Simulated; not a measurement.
# Ag2Ga2Se4, PBE: a self-consistent calculation at fixed positions

Program: an electronic-structure code (development build), plane waves with its own PAW datasets. The cell matches entry 1509352 of the Crystallography Open Database, at 1.034 times its volume per atom.

## Input

Lengths are in Å, energies in eV and positions fractional. Keys for the starting density, mixing and convergence are left out.

```yaml
crystal:
  lattice:
    - [0.0, 6.059008, 0.0]
    - [6.059008, 0.0, 0.0]
    - [3.029504, 3.029504, -5.50226]
  atoms:
    - { symbol: Ag, position: [0.0, 0.0, 0.0] }
    - { symbol: Ag, position: [0.75, 0.25, 0.5] }
    - { symbol: Ga, position: [0.5, 0.5, 0.0] }
    - { symbol: Ga, position: [0.25, 0.75, 0.5] }
    - { symbol: Se, position: [0.375, 0.4133, 0.75] }
    - { symbol: Se, position: [0.5867, 0.125, 0.25] }
    - { symbol: Se, position: [0.875, 0.8367, 0.75] }
    - { symbol: Se, position: [0.1633, 0.625, 0.25] }
kpoints:
  mp_grid: { grid: [4, 4, 3], shift: [0.0, 0.0, 0.5] }
magnetization:
  spin_polarized: false
scf:
  occupations: { method: fermi_dirac }
  lower_state_search: "off"
hamiltonian:
  pseudopotentials: { kind: paw }
  xc: pbe
basis:
  ecutwfc: 420
```

## Result

- Free energy: -44627.0285 eV per cell, -5578.3786 eV per atom (its zero depends on the PAW datasets)
- Energy extrapolated to zero smearing: -44627.0284 eV per cell
- Valence electrons: 128
- k-points at the start of the run: 17
- Spin: not polarised

Electrons near each atom are the smooth valence density's integral over a sphere (radii in Å: Ag 1.40, Ga 1.40, Se 1.40). The spheres may overlap, only waves up to 11 Å⁻¹ are summed, and the values aren't ionic charges.

| Atom | Electrons |
|---|---|
| Ag 1 | 18.02 |
| Ag 2 | 18.02 |
| Ga 3 | 12.17 |
| Ga 4 | 12.17 |
| Se 5 | 15.11 |
| Se 6 | 15.11 |
| Se 7 | 15.11 |
| Se 8 | 15.11 |

Long-wave Fourier components of the smooth valence density, as its integral over the cell times exp(-iG·r), in electrons:

| h k l | d, Å | Re | Im |
|---|---|---|---|
| 0 1 0 | 5.308 | 0.56 | -0.56 |
| 0 1 1 | 5.308 | 0.56 | 0.56 |
| 1 0 0 | 5.308 | 0.56 | 0.56 |
| 1 0 1 | 5.308 | 0.56 | -0.56 |
| 1 1 0 | 3.380 | 46.5 | 45.4 |
| 1 1 2 | 3.380 | 46.5 | -45.4 |
| 1 -1 1 | 3.380 | 46.5 | 45.4 |
| 1 -1 -1 | 3.380 | 46.5 | -45.4 |
| 0 1 2 | 3.138 | 7.67 | -7.67 |
| 0 1 -1 | 3.138 | 7.67 | 7.67 |
| 1 0 2 | 3.138 | 7.67 | 7.67 |
| 1 0 -1 | 3.138 | 7.67 | -7.67 |
| 0 2 1 | 3.030 | 2.33 | 0.00 |
| 2 0 1 | 3.030 | 2.33 | 0.00 |

This state isn't known to be the ground state.
